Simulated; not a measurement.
# F4Cu4O4H4, LDA: a self-consistent calculation at fixed positions

Program: an electronic-structure code (development build), plane waves with its own PAW datasets. The cell matches entry 8103809 of the Crystallography Open Database, at 0.986 times its volume per atom.

## Input

Lengths are in Å, energies in eV and positions fractional. Keys for the starting density, mixing and convergence are left out.

```yaml
crystal:
  lattice:
    - [5.27534754, 0.0, 0.0]
    - [0.0, 6.34514543, 0.0]
    - [-1.96485549, 0.0, 4.65147127]
  atoms:
    - { symbol: F, position: [0.3721, 0.38357, 0.7381] }
    - { symbol: F, position: [0.1279, 0.88357, 0.2619] }
    - { symbol: F, position: [0.6279, 0.61643, 0.2619] }
    - { symbol: F, position: [0.8721, 0.11643, 0.7381] }
    - { symbol: Cu, position: [0.25725, 0.1225, 0.99112] }
    - { symbol: Cu, position: [0.24275, 0.6225, 0.00888] }
    - { symbol: Cu, position: [0.74275, 0.8775, 0.00888] }
    - { symbol: Cu, position: [0.75725, 0.3775, 0.99112] }
    - { symbol: O, position: [0.1611, 0.36452, 0.1783] }
    - { symbol: O, position: [0.3389, 0.86452, 0.8217] }
    - { symbol: O, position: [0.8389, 0.63548, 0.8217] }
    - { symbol: O, position: [0.6611, 0.13548, 0.1783] }
    - { symbol: H, position: [0.198, 0.369, 0.337] }
    - { symbol: H, position: [0.302, 0.869, 0.663] }
    - { symbol: H, position: [0.802, 0.631, 0.663] }
    - { symbol: H, position: [0.698, 0.131, 0.337] }
kpoints:
  mp_grid: { grid: [4, 3, 4], shift: [0.5, 0.5, 0.5] }
magnetization:
  spin_polarized: false
scf:
  occupations: { method: fermi_dirac, width: 0.0318 }
  lower_state_search: "off"
hamiltonian:
  pseudopotentials: { kind: paw }
  xc: lda
basis:
  ecutwfc: 420
```

## Result

- Free energy: -31667.7259 eV per cell, -1979.2329 eV per atom (its zero depends on the PAW datasets)
- Energy extrapolated to zero smearing: -31667.7050 eV per cell
- Valence electrons: 132
- k-points at the start of the run: 16
- Spin: not polarised

Electrons near each atom are the smooth valence density's integral over a sphere (radii in Å: F 0.96, Cu 1.40, O 0.95, H 0.66). The spheres may overlap, only waves up to 11 Å⁻¹ are summed, and the values aren't ionic charges.

| Atom | Electrons |
|---|---|
| F 1 | 6.65 |
| F 2 | 6.65 |
| F 3 | 6.65 |
| F 4 | 6.65 |
| Cu 5 | 18.99 |
| Cu 6 | 18.99 |
| Cu 7 | 18.99 |
| Cu 8 | 18.99 |
| O 9 | 6.05 |
| O 10 | 6.05 |
| O 11 | 6.05 |
| O 12 | 6.05 |
| H 13 | 1.83 |
| H 14 | 1.83 |
| H 15 | 1.83 |
| H 16 | 1.83 |

Long-wave Fourier components of the smooth valence density, as its integral over the cell times exp(-iG·r), in electrons:

| h k l | d, Å | Re | Im |
|---|---|---|---|
| 0 0 1 | 4.652 | 72.4 | 0.00 |
| 1 1 0 | 3.858 | 2.90 | 0.00 |
| 1 -1 0 | 3.858 | 2.90 | 0.00 |
| 0 1 1 | 3.751 | 3.38 | 0.00 |
| 0 1 -1 | 3.751 | -3.38 | 0.00 |
| 1 1 -1 | 3.558 | -6.66 | 0.00 |
| 1 -1 -1 | 3.558 | -6.66 | 0.00 |
| 0 2 0 | 3.173 | 1.69 | 0.00 |
| 1 2 0 | 2.657 | -24.4 | 0.00 |
| 1 -2 0 | 2.657 | 24.4 | 0.00 |
| 0 2 1 | 2.621 | 0.69 | 0.00 |
| 0 2 -1 | 2.621 | 0.69 | 0.00 |
| 2 0 -1 | 2.611 | -21.7 | 0.00 |
| 1 1 1 | 2.601 | -4.33 | 0.00 |

This state isn't known to be the ground state.
